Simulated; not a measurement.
# Se2In2, a composed functional: a self-consistent calculation at fixed positions

Program: an electronic-structure code (development build), plane waves with its own PAW datasets. The cell is a slab in vacuum. It was generated, and needn't be a real material.

## Input

Lengths are in Å, energies in eV and positions fractional. Keys for the starting density, mixing and convergence are left out.

```yaml
crystal:
  lattice:
    - [4.057982, 0.0, 0.0]
    - [2.048137, -3.461256, 0.0]
    - [0.0, 0.0, 22.35261029]
  atoms:
    - { symbol: Se, position: [0.304554, 0.487704, 0.56721081] }
    - { symbol: In, position: [0.621115, 0.812076, 0.61973121] }
    - { symbol: Se, position: [0.71964, 0.726343, 0.43428928] }
    - { symbol: In, position: [0.035754, 0.074103, 0.38026879] }
kpoints:
  mp_grid: { grid: [5, 5, 1], shift: [0.0, 0.5, 0.0] }
magnetization:
  spin_polarized: false
scf:
  occupations: { method: fermi_dirac, width: 0.0233 }
  lower_state_search: "off"
hamiltonian:
  pseudopotentials: { kind: paw }
  xc: { exchange: { slater: 0.64, rpw86: 0.36 }, correlation: lda }
efield:
  axis: 3
  dipole_correction: true
basis:
  ecutwfc: 420
```

## Result

- Free energy: -21970.5369 eV per cell, -5492.6342 eV per atom (its zero depends on the PAW datasets)
- Energy extrapolated to zero smearing: -21970.5320 eV per cell
- Valence electrons: 58
- k-points at the start of the run: 13
- Spin: not polarised

Electrons near each atom are the smooth valence density's integral over a sphere (radii in Å: Se 1.40, In 1.40). The spheres may overlap, only waves up to 11 Å⁻¹ are summed, and the values aren't ionic charges.

| Atom | Electrons |
|---|---|
| Se 1 | 15.02 |
| In 2 | 11.51 |
| Se 3 | 15.01 |
| In 4 | 11.49 |

Long-wave Fourier components of the smooth valence density, as its integral over the cell times exp(-iG·r), in electrons:

| h k l | d, Å | Re | Im |
|---|---|---|---|
| 0 0 1 | 22.353 | -47.8 | 0.14 |
| 0 0 2 | 11.176 | 22.4 | -0.19 |
| 0 0 3 | 7.451 | 5.41 | 0.12 |
| 0 0 4 | 5.588 | -24.1 | 0.06 |
| 0 0 5 | 4.471 | 29.0 | -0.32 |
| 0 0 6 | 3.725 | -23.2 | 0.56 |
| 1 1 0 | 3.509 | -9.35 | -1.34 |
| 1 0 0 | 3.492 | -4.14 | 4.44 |
| 1 1 1 | 3.467 | 0.64 | -4.36 |
| 1 1 -1 | 3.467 | 15.9 | 3.56 |
| 0 1 0 | 3.461 | -2.84 | 14.9 |
| 1 0 1 | 3.450 | 8.15 | -13.9 |
| 1 0 -1 | 3.450 | 0.15 | 7.19 |
| 0 1 1 | 3.421 | 1.74 | -19.8 |

This state isn't known to be the ground state.
